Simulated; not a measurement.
# BeTe4Ag2Cs2, a composed functional: a self-consistent calculation at fixed positions

Program: an electronic-structure code (development build), plane waves with its own PAW datasets. The cell is a slab in vacuum. It was generated, and needn't be a real material.

## Input

Lengths are in Å, energies in eV and positions fractional. Keys for the starting density, mixing and convergence are left out.

```yaml
crystal:
  lattice:
    - [9.313666, 0.0, 0.0]
    - [2.26282, 7.826684, 0.0]
    - [0.0, 0.0, 14.303477]
  atoms:
    - { symbol: Be, position: [0.458327, 0.136721, 0.291925] }
    - { symbol: Te, position: [0.917207, 0.259338, 0.102042] }
    - { symbol: Te, position: [0.782394, 0.800755, 0.015157] }
    - { symbol: Te, position: [0.270221, 0.796657, 0.020291] }
    - { symbol: Te, position: [0.419888, 0.259912, 0.110698] }
    - { symbol: Ag, position: [0.721607, 0.068034, 0.138864] }
    - { symbol: Ag, position: [0.214073, 0.064865, 0.138763] }
    - { symbol: Cs, position: [0.085987, 0.599788, 0.219357] }
    - { symbol: Cs, position: [0.594636, 0.596451, 0.215736] }
kpoints:
  mp_grid: { grid: [2, 3, 1], shift: [0.0, 0.0, 0.0] }
magnetization:
  spin_polarized: false
scf:
  occupations: { method: fermi_dirac }
  lower_state_search: "off"
hamiltonian:
  pseudopotentials: { kind: paw }
  xc: { exchange: { slater: 0.5, b88: 0.5 }, correlation: vwn5 }
basis:
  ecutwfc: 420
```

## Result

- Free energy: -54252.5154 eV per cell, -6028.0573 eV per atom (its zero depends on the PAW datasets)
- Energy extrapolated to zero smearing: -54252.3302 eV per cell
- Valence electrons: 122
- k-points at the start of the run: 4
- Spin: not polarised

Electrons near each atom are the smooth valence density's integral over a sphere (radii in Å: Be 1.31, Te 1.40, Ag 1.40, Cs 1.40). The spheres may overlap, only waves up to 11 Å⁻¹ are summed, and the values aren't ionic charges.

| Atom | Electrons |
|---|---|
| Be 1 | 1.12 |
| Te 2 | 14.03 |
| Te 3 | 13.95 |
| Te 4 | 13.97 |
| Te 5 | 14.04 |
| Ag 6 | 17.99 |
| Ag 7 | 17.98 |
| Cs 8 | 6.68 |
| Cs 9 | 6.68 |

Long-wave Fourier components of the smooth valence density, as its integral over the cell times exp(-iG·r), in electrons:

| h k l | d, Å | Re | Im |
|---|---|---|---|
| 0 0 1 | 14.303 | 82.6 | -69.4 |
| 1 0 0 | 8.947 | 0.45 | 0.14 |
| 0 1 0 | 7.827 | 28.8 | -8.54 |
| 1 0 1 | 7.585 | 1.79 | 1.84 |
| 1 0 -1 | 7.585 | 2.96 | -0.53 |
| 0 0 2 | 7.152 | 14.3 | -73.8 |
| 1 1 0 | 6.920 | 0.61 | 1.85 |
| 0 1 1 | 6.866 | 6.22 | -16.5 |
| 0 1 -1 | 6.866 | 43.7 | 11.8 |
| 1 1 1 | 6.229 | 3.14 | 0.47 |
| 1 1 -1 | 6.229 | 1.06 | 0.29 |
| 1 0 2 | 5.586 | 2.62 | -0.19 |
| 1 0 -2 | 5.586 | 3.17 | 1.78 |
| 0 1 2 | 5.280 | -19.2 | -10.0 |

This state isn't known to be the ground state.
